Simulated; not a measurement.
# In2Tm2, r2SCAN: a self-consistent calculation at fixed positions

Program: an electronic-structure code (development build), plane waves with its own PAW datasets. The cell is a known structure type with other elements put in, at an estimated volume. It was generated, and needn't be a real material.

## Input

Lengths are in Å, energies in eV and positions fractional. Keys for the starting density, mixing and convergence are left out.

```yaml
crystal:
  lattice:
    - [3.04758247, 3.04758247, 6.09516495]
    - [-3.04758247, 3.04758247, 0.0]
    - [3.04758247, 3.04758247, 0.0]
  atoms:
    - { symbol: In, position: [0.0, 0.0, 0.0] }
    - { symbol: In, position: [0.5, 0.5, 0.0] }
    - { symbol: Tm, position: [0.0, 0.5, 0.5], spin: 2.0 }
    - { symbol: Tm, position: [0.5, 0.0, 0.5], spin: -2.0 }
kpoints:
  mp_grid: { grid: [3, 4, 5], shift: [0.0, 0.0, 0.5] }
magnetization:
  spin_polarized: true
scf:
  occupations: { method: fermi_dirac }
hamiltonian:
  pseudopotentials: { kind: paw }
  xc: r2scan
basis:
  ecutwfc: 500
```

## Result

- Free energy: -37070.0150 eV per cell, -9267.5037 eV per atom (its zero depends on the PAW datasets)
- Energy extrapolated to zero smearing: -37069.8942 eV per cell
- Valence electrons: 72
- k-points at the start of the run: 24
- Spin: collinear
- Total spin moment of the cell: about 0.0 μB

Electrons near each atom are the smooth valence density's integral over a sphere (radii in Å: In 1.40, Tm 1.40). The spheres may overlap, only waves up to 11 Å⁻¹ are summed, and the values aren't ionic charges. The spin moments are the program's own, from other spheres that don't overlap.

| Atom | Electrons | Spin moment, μB |
|---|---|---|
| In 1 | 11.60 | -0.01 |
| In 2 | 11.60 | 0.01 |
| Tm 3 | 20.74 | 1.53 |
| Tm 4 | 20.74 | -1.53 |

Long-wave Fourier components of the smooth valence density, as its integral over the cell times exp(-iG·r), in electrons:

| h k l | d, Å | Re | Im |
|---|---|---|---|
| 0 0 1 | 3.519 | -16.9 | 0.00 |
| 1 1 0 | 3.519 | -16.9 | 0.00 |
| 1 -1 0 | 3.519 | -16.9 | 0.00 |
| 2 0 1 | 3.519 | -16.8 | 0.00 |
| 2 0 0 | 3.048 | 46.7 | 0.00 |
| 1 1 1 | 3.048 | 46.8 | 0.00 |
| 1 -1 1 | 3.048 | 46.8 | 0.00 |
| 1 1 -1 | 2.155 | 35.5 | 0.00 |
| 1 -1 -1 | 2.155 | 35.5 | 0.00 |
| 3 1 1 | 2.155 | 35.4 | 0.00 |
| 3 -1 1 | 2.155 | 35.4 | 0.00 |
| 2 0 2 | 2.155 | 35.5 | 0.00 |
| 0 2 0 | 2.155 | 35.4 | 0.00 |
| 2 0 -1 | 1.838 | -13.1 | 0.00 |

This state isn't known to be the ground state. An open f shell has many self-consistent states, and a run often ends in a higher one.
